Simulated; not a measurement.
# NS2Cl6Sb, PBE: a self-consistent calculation at fixed positions

Program: an electronic-structure code (development build), plane waves with its own PAW datasets. The cell is strained, with displaced atoms. It was generated, and needn't be a real material.

## Input

Lengths are in Å, energies in eV and positions fractional. Keys for the starting density, mixing and convergence are left out.

```yaml
crystal:
  lattice:
    - [0.028759, -0.026075, 6.760027]
    - [4.518058, -3.970414, 3.413635]
    - [4.429518, 3.900718, -3.375808]
  atoms:
    - { symbol: "N", position: [0.993654, 0.476157, 0.489652] }
    - { symbol: S, position: [0.165672, 0.303251, 0.657482] }
    - { symbol: S, position: [0.814622, 0.667379, 0.305613] }
    - { symbol: Cl, position: [0.26883, 0.726455, 0.26434] }
    - { symbol: Cl, position: [0.714927, 0.31012, 0.691533] }
    - { symbol: Sb, position: [0.996461, 0.988499, 0.030691] }
    - { symbol: Cl, position: [0.252845, 0.167897, 0.183218] }
    - { symbol: Cl, position: [0.214397, 0.849806, 0.817384] }
    - { symbol: Cl, position: [0.774825, 0.167865, 0.188846] }
    - { symbol: Cl, position: [0.762716, 0.805203, 0.824264] }
kpoints:
  mp_grid: { grid: [4, 3, 3], shift: [0.0, 0.5, 0.0] }
magnetization:
  spin_polarized: false
scf:
  occupations: { method: fermi_dirac }
  lower_state_search: "off"
hamiltonian:
  pseudopotentials: { kind: paw }
  xc: pbe
basis:
  ecutwfc: 420
```

## Result

- Free energy: -15148.0159 eV per cell, -1514.8016 eV per atom (its zero depends on the PAW datasets)
- Energy extrapolated to zero smearing: -15148.0158 eV per cell
- Valence electrons: 74
- k-points at the start of the run: 19
- Spin: not polarised

Electrons near each atom are the smooth valence density's integral over a sphere (radii in Å: N 1.02, S 1.32, Cl 1.28, Sb 1.40). The spheres may overlap, only waves up to 11 Å⁻¹ are summed, and the values aren't ionic charges.

| Atom | Electrons |
|---|---|
| N 1 | 5.79 |
| S 2 | 6.45 |
| S 3 | 5.97 |
| Cl 4 | 6.62 |
| Cl 5 | 6.17 |
| Sb 6 | 14.10 |
| Cl 7 | 6.26 |
| Cl 8 | 6.27 |
| Cl 9 | 6.45 |
| Cl 10 | 6.27 |

Long-wave Fourier components of the smooth valence density, as its integral over the cell times exp(-iG·r), in electrons:

| h k l | d, Å | Re | Im |
|---|---|---|---|
| 0 1 0 | 5.944 | 12.5 | 0.32 |
| 0 0 1 | 5.854 | 10.7 | -3.61 |
| 1 1 0 | 5.415 | 10.6 | -2.40 |
| 1 0 -1 | 5.372 | 11.0 | 1.38 |
| 1 1 -1 | 5.140 | 16.3 | 4.41 |
| 1 0 0 | 5.102 | 20.6 | 0.66 |
| 0 1 1 | 4.473 | 20.6 | 1.44 |
| 0 1 -1 | 3.922 | 19.9 | 6.02 |
| 1 2 0 | 3.402 | 12.5 | 2.58 |
| 2 1 -1 | 3.380 | 10.2 | 2.58 |
| 1 -1 -1 | 3.370 | 12.3 | -1.10 |
| 1 1 1 | 3.357 | 13.9 | 0.39 |
| 1 0 -2 | 3.347 | 11.8 | 3.02 |
| 1 2 -1 | 3.200 | 2.35 | 3.57 |

This state isn't known to be the ground state.
